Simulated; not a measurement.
# Cs2CAgCl6, LC-ωPBE: a self-consistent calculation at fixed positions

Program: an electronic-structure code (development build), plane waves with its own PAW datasets. The cell is a known structure type with other elements put in, at an estimated volume. It was generated, and needn't be a real material.

## Input

Lengths are in Å, energies in eV and positions fractional. Keys for the starting density, mixing and convergence are left out.

```yaml
crystal:
  lattice:
    - [0.0, 5.224549, 5.224549]
    - [5.224549, 0.0, 5.224549]
    - [5.224549, 5.224549, 0.0]
  atoms:
    - { symbol: Cs, position: [0.25, 0.25, 0.25] }
    - { symbol: Cs, position: [0.75, 0.75, 0.75] }
    - { symbol: C, position: [0.0, 0.0, 0.0] }
    - { symbol: Ag, position: [0.5, 0.5, 0.5] }
    - { symbol: Cl, position: [0.75373, 0.24627, 0.24627] }
    - { symbol: Cl, position: [0.24627, 0.75373, 0.24627] }
    - { symbol: Cl, position: [0.24627, 0.75373, 0.75373] }
    - { symbol: Cl, position: [0.75373, 0.24627, 0.75373] }
    - { symbol: Cl, position: [0.24627, 0.24627, 0.75373] }
    - { symbol: Cl, position: [0.75373, 0.75373, 0.24627] }
kpoints:
  mp_grid: { grid: [2, 2, 2], shift: [0, 0, 0] }
magnetization:
  spin_polarized: false
scf:
  occupations: { method: fermi_dirac }
hamiltonian:
  pseudopotentials: { kind: paw }
  xc: lc_wpbe
basis:
  ecutwfc: 420
```

## Result

The hybrid ran on the mesh above. Its free energy and density were then corrected to a 3×3×3 mesh, by adding the change that a PBE run showed between the two meshes.

- Free energy: -25666.1440 eV per cell, -2566.6144 eV per atom (its zero depends on the PAW datasets)
- Valence electrons: 83
- k-points at the start of the run: 3
- Spin: not polarised

Electrons near each atom are the smooth valence density's integral over a sphere (radii in Å: Cs 1.40, C 1.06, Ag 1.40, Cl 1.28). The spheres may overlap, only waves up to 11 Å⁻¹ are summed, and the values aren't ionic charges.

| Atom | Electrons |
|---|---|
| Cs 1 | 6.68 |
| Cs 2 | 6.68 |
| C 3 | 2.65 |
| Ag 4 | 17.81 |
| Cl 5 | 6.13 |
| Cl 6 | 6.13 |
| Cl 7 | 6.13 |
| Cl 8 | 6.13 |
| Cl 9 | 6.13 |
| Cl 10 | 6.13 |

Long-wave Fourier components of the smooth valence density, as its integral over the cell times exp(-iG·r), in electrons:

| h k l | d, Å | Re | Im |
|---|---|---|---|
| 0 0 1 | 6.033 | -12.8 | 0.00 |
| 0 1 0 | 6.033 | -12.8 | 0.00 |
| 1 0 0 | 6.033 | -12.8 | 0.00 |
| 1 1 1 | 6.033 | -12.8 | 0.00 |
| 0 1 1 | 5.224 | 18.5 | 0.00 |
| 1 0 1 | 5.224 | 18.5 | 0.00 |
| 1 1 0 | 5.224 | 18.5 | 0.00 |
| 0 1 -1 | 3.694 | 16.0 | 0.00 |
| 1 0 -1 | 3.694 | 16.0 | 0.00 |
| 1 1 2 | 3.694 | 16.0 | 0.00 |
| 1 2 1 | 3.694 | 16.0 | 0.00 |
| 1 -1 0 | 3.694 | 16.0 | 0.00 |
| 2 1 1 | 3.694 | 16.0 | 0.00 |
| 0 1 2 | 3.151 | -11.2 | 0.00 |

This state isn't known to be the ground state.
